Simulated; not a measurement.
# Ag6K2S4, r2SCAN: a self-consistent calculation at fixed positions

Program: an electronic-structure code (development build), plane waves with its own PAW datasets. The cell is a known structure type with other elements put in, at an estimated volume. It was generated, and needn't be a real material.

## Input

Lengths are in Å, energies in eV and positions fractional. Keys for the starting density, mixing and convergence are left out.

```yaml
crystal:
  lattice:
    - [0.0, 4.301033, 0.0]
    - [8.147828, -2.150516, 0.0]
    - [3.706246, 0.0, -7.752896]
  atoms:
    - { symbol: Ag, position: [0.68846, 0.37692, 0.55987] }
    - { symbol: Ag, position: [0.31154, 0.62308, 0.44013] }
    - { symbol: K, position: [0.13545, 0.2709, 0.9526] }
    - { symbol: K, position: [0.86455, 0.7291, 0.0474] }
    - { symbol: Ag, position: [0.59465, 0.1893, 0.35129] }
    - { symbol: Ag, position: [0.40535, 0.8107, 0.64871] }
    - { symbol: S, position: [0.51514, 0.03028, 0.78714] }
    - { symbol: S, position: [0.48486, 0.96972, 0.21286] }
    - { symbol: S, position: [0.20383, 0.40766, 0.29386] }
    - { symbol: S, position: [0.79617, 0.59234, 0.70614] }
    - { symbol: Ag, position: [0.05605, 0.1121, 0.60162] }
    - { symbol: Ag, position: [0.94395, 0.8879, 0.39838] }
kpoints:
  mp_grid: { grid: [4, 3, 3], shift: [0.5, 0.0, 0.0] }
magnetization:
  spin_polarized: false
scf:
  occupations: { method: cold, width: 0.0498 }
  lower_state_search: "off"
hamiltonian:
  pseudopotentials: { kind: paw }
  xc: r2scan
basis:
  ecutwfc: 500
```

## Result

- Free energy: -52337.6243 eV per cell, -4361.4687 eV per atom (its zero depends on the PAW datasets)
- Energy extrapolated to zero smearing: -52337.6243 eV per cell
- Valence electrons: 156
- k-points at the start of the run: 18
- Spin: not polarised

Electrons near each atom are the smooth valence density's integral over a sphere (radii in Å: Ag 1.40, K 1.40, S 1.32). The spheres may overlap, only waves up to 11 Å⁻¹ are summed, and the values aren't ionic charges.

| Atom | Electrons |
|---|---|
| Ag 1 | 18.05 |
| Ag 2 | 18.05 |
| K 3 | 7.81 |
| K 4 | 7.81 |
| Ag 5 | 18.05 |
| Ag 6 | 18.05 |
| S 7 | 5.30 |
| S 8 | 5.30 |
| S 9 | 5.25 |
| S 10 | 5.25 |
| Ag 11 | 18.07 |
| Ag 12 | 18.07 |

Long-wave Fourier components of the smooth valence density, as its integral over the cell times exp(-iG·r), in electrons:

| h k l | d, Å | Re | Im |
|---|---|---|---|
| 0 0 1 | 7.753 | -67.7 | 0.00 |
| 0 1 0 | 7.351 | 14.3 | 0.00 |
| 0 1 1 | 7.070 | -5.72 | 0.00 |
| 0 1 -1 | 4.460 | -0.69 | 0.00 |
| 0 1 2 | 4.272 | -11.5 | 0.00 |
| 1 0 0 | 4.128 | -5.39 | 0.00 |
| 1 -1 0 | 4.128 | -5.39 | 0.00 |
| 0 2 1 | 4.069 | -3.72 | 0.00 |
| 0 0 2 | 3.876 | 18.3 | 0.00 |
| 1 0 1 | 3.842 | 12.3 | 0.00 |
| 1 -1 -1 | 3.842 | 12.3 | 0.00 |
| 0 2 0 | 3.675 | -17.3 | 0.00 |
| 0 2 2 | 3.535 | -1.86 | 0.00 |
| 1 -1 1 | 3.473 | 3.00 | 0.00 |

This state isn't known to be the ground state.
